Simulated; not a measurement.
# Sm2N2, PBE: a self-consistent calculation at fixed positions

Program: an electronic-structure code (development build), plane waves with its own PAW datasets. The cell is a known structure type with other elements put in, at an estimated volume. It was generated, and needn't be a real material.

## Input

Lengths are in Å, energies in eV and positions fractional. Keys for the starting density, mixing and convergence are left out.

```yaml
crystal:
  lattice:
    - [4.92308637, 2.46154318, 2.46154318]
    - [2.46154318, 4.92308637, 2.46154318]
    - [2.46154318, 2.46154318, 4.92308637]
  atoms:
    - { symbol: Sm, position: [0.0, 0.0, 0.0], spin: 5.0 }
    - { symbol: Sm, position: [0.5, 0.5, 0.5], spin: -5.0 }
    - { symbol: "N", position: [0.25, 0.25, 0.25] }
    - { symbol: "N", position: [0.75, 0.75, 0.75] }
kpoints:
  mp_grid: { grid: [6, 6, 6], shift: [0.0, 0.0, 0.0] }
magnetization:
  spin_polarized: true
scf:
  occupations: { method: fermi_dirac, width: 0.0185 }
hamiltonian:
  pseudopotentials: { kind: paw }
  xc: pbe
basis:
  ecutwfc: 420
```

## Result

- Free energy: -17261.2979 eV per cell, -4315.3245 eV per atom (its zero depends on the PAW datasets)
- Energy extrapolated to zero smearing: -17261.2925 eV per cell
- Valence electrons: 42
- k-points at the start of the run: 32
- Spin: collinear
- Total spin moment of the cell: about -10.0 μB

Electrons near each atom are the smooth valence density's integral over a sphere (radii in Å: Sm 1.40, N 1.02). The spheres may overlap, only waves up to 11 Å⁻¹ are summed, and the values aren't ionic charges. The spin moments are the program's own, from other spheres that don't overlap.

| Atom | Electrons | Spin moment, μB |
|---|---|---|
| Sm 1 | 13.89 | -5.02 |
| Sm 2 | 13.89 | -5.02 |
| N 3 | 4.82 | 0.33 |
| N 4 | 4.82 | 0.33 |

Long-wave Fourier components of the smooth valence density, as its integral over the cell times exp(-iG·r), in electrons:

| h k l | d, Å | Re | Im |
|---|---|---|---|
| 0 1 1 | 2.842 | 9.78 | 0.00 |
| 1 1 0 | 2.842 | 9.78 | 0.00 |
| 1 0 1 | 2.842 | 9.78 | 0.00 |
| 2 2 2 | 2.842 | 9.78 | 0.00 |
| 1 2 1 | 2.462 | 19.7 | 0.00 |
| 1 1 2 | 2.462 | 19.7 | 0.00 |
| 2 1 1 | 2.462 | 19.7 | 0.00 |
| 0 1 -1 | 1.741 | 10.6 | 0.00 |
| 1 0 -1 | 1.741 | 10.6 | 0.00 |
| 1 -1 0 | 1.741 | 10.6 | 0.00 |
| 2 3 3 | 1.741 | 10.6 | 0.00 |
| 3 2 3 | 1.741 | 10.6 | 0.00 |
| 3 3 2 | 1.741 | 10.6 | 0.00 |
| 0 0 2 | 1.484 | 3.11 | 0.00 |

This state isn't known to be the ground state. An open f shell has many self-consistent states, and a run often ends in a higher one.
